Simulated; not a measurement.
# Gd2P4Ag2, a composed functional: a self-consistent calculation at fixed positions

Program: an electronic-structure code (development build), plane waves with its own PAW datasets. The cell is a known structure type with other elements put in, at an estimated volume. It was generated, and needn't be a real material.

## Input

Lengths are in Å, energies in eV and positions fractional. Keys for the starting density, mixing and convergence are left out.

```yaml
crystal:
  lattice:
    - [0.0, 3.999695, 0.0]
    - [3.999695, 0.0, 0.0]
    - [1.999848, 1.999848, -10.122177]
  atoms:
    - { symbol: Gd, position: [0.117, 0.117, 0.766] }
    - { symbol: Gd, position: [0.883, 0.883, 0.234] }
    - { symbol: P, position: [0.342, 0.342, 0.316] }
    - { symbol: P, position: [0.658, 0.658, 0.684] }
    - { symbol: Ag, position: [0.75, 0.25, 0.5] }
    - { symbol: Ag, position: [0.25, 0.75, 0.5] }
    - { symbol: P, position: [0.5, 0.0, 0.0] }
    - { symbol: P, position: [0.0, 0.5, 0.0] }
kpoints:
  mp_grid: { grid: [5, 5, 2], shift: [0.5, 0.5, 0.5] }
magnetization:
  spin_polarized: false
scf:
  occupations: { method: fermi_dirac }
  lower_state_search: "off"
hamiltonian:
  pseudopotentials: { kind: paw }
  xc: { exchange: { rpbe: 0.59, rpw86: 0.41 }, correlation: lyp }
basis:
  ecutwfc: 420
```

## Result

- Free energy: -36981.7105 eV per cell, -4622.7138 eV per atom (its zero depends on the PAW datasets)
- Energy extrapolated to zero smearing: -36981.2565 eV per cell
- Valence electrons: 94
- k-points at the start of the run: 15
- Spin: not polarised

Electrons near each atom are the smooth valence density's integral over a sphere (radii in Å: Gd 1.40, P 1.39, Ag 1.40). The spheres may overlap, only waves up to 11 Å⁻¹ are summed, and the values aren't ionic charges.

| Atom | Electrons |
|---|---|
| Gd 1 | 15.82 |
| Gd 2 | 15.82 |
| P 3 | 4.52 |
| P 4 | 4.52 |
| Ag 5 | 18.18 |
| Ag 6 | 18.18 |
| P 7 | 4.23 |
| P 8 | 4.23 |

Long-wave Fourier components of the smooth valence density, as its integral over the cell times exp(-iG·r), in electrons:

| h k l | d, Å | Re | Im |
|---|---|---|---|
| 0 0 1 | 10.122 | -27.6 | 0.00 |
| 0 0 2 | 5.061 | 6.38 | 0.00 |
| 0 1 0 | 3.924 | 15.7 | 0.00 |
| 0 1 1 | 3.924 | 15.7 | 0.00 |
| 1 0 0 | 3.924 | 15.7 | 0.00 |
| 1 0 1 | 3.924 | 15.7 | 0.00 |
| 0 1 2 | 3.441 | -9.16 | 0.00 |
| 0 1 -1 | 3.441 | -9.16 | 0.00 |
| 1 0 2 | 3.441 | -9.16 | 0.00 |
| 1 0 -1 | 3.441 | -9.16 | 0.00 |
| 0 0 3 | 3.374 | -25.5 | 0.00 |
| 0 1 3 | 2.845 | -18.0 | 0.00 |
| 0 1 -2 | 2.845 | -18.0 | 0.00 |
| 1 0 3 | 2.845 | -18.0 | 0.00 |

A later search on this cell and these settings reached a state 22 meV per atom lower, so the state above isn't the ground state.
